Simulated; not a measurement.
# Lu2Ni4, r2SCAN: a self-consistent calculation at fixed positions

Program: an electronic-structure code (development build), plane waves with its own PAW datasets. The cell is a slab in vacuum. It was generated, and needn't be a real material.

## Input

Lengths are in Å, energies in eV and positions fractional. Keys for the starting density, mixing and convergence are left out.

```yaml
crystal:
  lattice:
    - [5.268399, 0.0, 0.0]
    - [-0.048922, 7.379228, 0.0]
    - [0.0, 0.0, 13.568584]
  atoms:
    - { symbol: Lu, position: [0.377739, 0.381161, 0.140931] }
    - { symbol: Lu, position: [0.898604, 0.61443, 0.136769] }
    - { symbol: Ni, position: [0.644218, 0.003639, 0.149232] }
    - { symbol: Ni, position: [0.909734, 0.234647, 0.04993] }
    - { symbol: Ni, position: [0.073478, 0.966875, 0.146788] }
    - { symbol: Ni, position: [0.387333, 0.751633, 0.036032] }
kpoints:
  mp_grid: { grid: [4, 3, 1], shift: [0.0, 0.0, 0.0] }
magnetization:
  spin_polarized: false
scf:
  occupations: { method: fermi_dirac, width: 0.0317 }
  lower_state_search: "off"
hamiltonian:
  pseudopotentials: { kind: paw }
  xc: r2scan
basis:
  ecutwfc: 500
```

## Result

- Free energy: -52858.3380 eV per cell, -8809.7230 eV per atom (its zero depends on the PAW datasets)
- Energy extrapolated to zero smearing: -52858.3146 eV per cell
- Valence electrons: 122
- k-points at the start of the run: 7
- Spin: not polarised

Electrons near each atom are the smooth valence density's integral over a sphere (radii in Å: Lu 1.40, Ni 1.38). The spheres may overlap, only waves up to 11 Å⁻¹ are summed, and the values aren't ionic charges.

| Atom | Electrons |
|---|---|
| Lu 1 | 22.69 |
| Lu 2 | 22.75 |
| Ni 3 | 17.26 |
| Ni 4 | 17.21 |
| Ni 5 | 17.33 |
| Ni 6 | 17.09 |

Long-wave Fourier components of the smooth valence density, as its integral over the cell times exp(-iG·r), in electrons:

| h k l | d, Å | Re | Im |
|---|---|---|---|
| 0 0 1 | 13.569 | 86.7 | -75.2 |
| 0 1 0 | 7.379 | 1.59 | 2.78 |
| 0 0 2 | 6.784 | 11.5 | -94.8 |
| 0 1 1 | 6.483 | 0.57 | 0.55 |
| 0 1 -1 | 6.483 | -0.45 | 4.13 |
| 1 0 0 | 5.268 | 7.82 | 1.60 |
| 0 1 2 | 4.994 | -2.22 | 1.01 |
| 0 1 -2 | 4.994 | -2.66 | 1.98 |
| 1 0 1 | 4.911 | 8.32 | -5.97 |
| 1 0 -1 | 4.911 | 2.35 | 6.20 |
| 0 0 3 | 4.523 | -43.8 | -54.6 |
| 1 -1 0 | 4.301 | 0.76 | 8.80 |
| 1 1 0 | 4.274 | 6.49 | 6.16 |
| 1 0 2 | 4.161 | 3.18 | -11.7 |

This state isn't known to be the ground state.
